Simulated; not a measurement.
# CrF6Mg, r2SCAN with spin-orbit coupling: a self-consistent calculation at fixed positions

Program: an electronic-structure code (development build), plane waves with its own PAW datasets. The cell is strained, with displaced atoms. It was generated, and needn't be a real material.

## Input

Lengths are in Å, energies in eV and positions fractional. Keys for the starting density, mixing and convergence are left out.

```yaml
crystal:
  lattice:
    - [5.096573, -0.000846, -0.001509]
    - [-2.549019, 4.409961, 0.000234]
    - [-0.00081, -2.940206, 4.384445]
  atoms:
    - { symbol: Cr, position: [0.015918, 0.045273, 0.012873] }
    - { symbol: F, position: [0.236417, 0.881826, 0.743689] }
    - { symbol: F, position: [0.865948, 0.092142, 0.766638] }
    - { symbol: F, position: [0.614541, 0.506005, 0.735363] }
    - { symbol: F, position: [0.797943, 0.146517, 0.25178] }
    - { symbol: F, position: [0.101262, 0.881811, 0.242481] }
    - { symbol: F, position: [0.364471, 0.52247, 0.272952] }
    - { symbol: Mg, position: [0.479923, 0.99014, 0.482857] }
kpoints:
  mp_grid: { grid: [4, 5, 4], shift: [0.0, 0.0, 0.0] }
magnetization:
  noncollinear: true
  spin_orbit: true
scf:
  occupations: { method: gaussian, width: 0.0872 }
hamiltonian:
  pseudopotentials: { kind: paw_fr }
  xc: r2scan
basis:
  ecutwfc: 500
```

## Result

- Free energy: -10171.5969 eV per cell, -1271.4496 eV per atom (its zero depends on the PAW datasets)
- Energy extrapolated to zero smearing: -10171.5536 eV per cell
- Valence electrons: 66
- k-points at the start of the run: 42
- Spin: spinor wavefunctions, with every site's spin moment under 0.01 μB

Electrons near each atom are the smooth valence density's integral over a sphere (radii in Å: Cr 1.40, F 0.96, Mg 1.40). The spheres may overlap, only waves up to 11 Å⁻¹ are summed, and the values aren't ionic charges.

| Atom | Electrons |
|---|---|
| Cr 1 | 15.09 |
| F 2 | 6.74 |
| F 3 | 6.79 |
| F 4 | 6.72 |
| F 5 | 6.77 |
| F 6 | 6.74 |
| F 7 | 6.79 |
| Mg 8 | 9.94 |

Long-wave Fourier components of the smooth valence density, as its integral over the cell times exp(-iG·r), in electrons:

| h k l | d, Å | Re | Im |
|---|---|---|---|
| 0 0 1 | 4.384 | 2.05 | -1.68 |
| 1 -1 0 | 4.185 | 5.63 | 2.77 |
| 1 0 0 | 4.182 | 5.47 | -2.04 |
| 0 1 -1 | 4.181 | 5.55 | -3.47 |
| 1 0 -1 | 3.665 | 23.9 | 3.52 |
| 1 -1 1 | 3.664 | 23.6 | 3.43 |
| 0 1 0 | 3.662 | 22.6 | -1.15 |
| 1 -1 -1 | 2.637 | 8.57 | 1.21 |
| 0 1 -2 | 2.636 | 8.97 | -2.87 |
| 1 0 1 | 2.636 | 12.0 | -1.60 |
| 2 -1 0 | 2.548 | 0.92 | 2.58 |
| 1 -2 1 | 2.547 | -0.49 | 3.24 |
| 1 1 -1 | 2.546 | 3.07 | -0.42 |
| 1 0 -2 | 2.260 | -1.02 | 0.88 |

A later search on this cell and these settings reached a state 212 meV per atom lower, so the state above isn't the ground state.
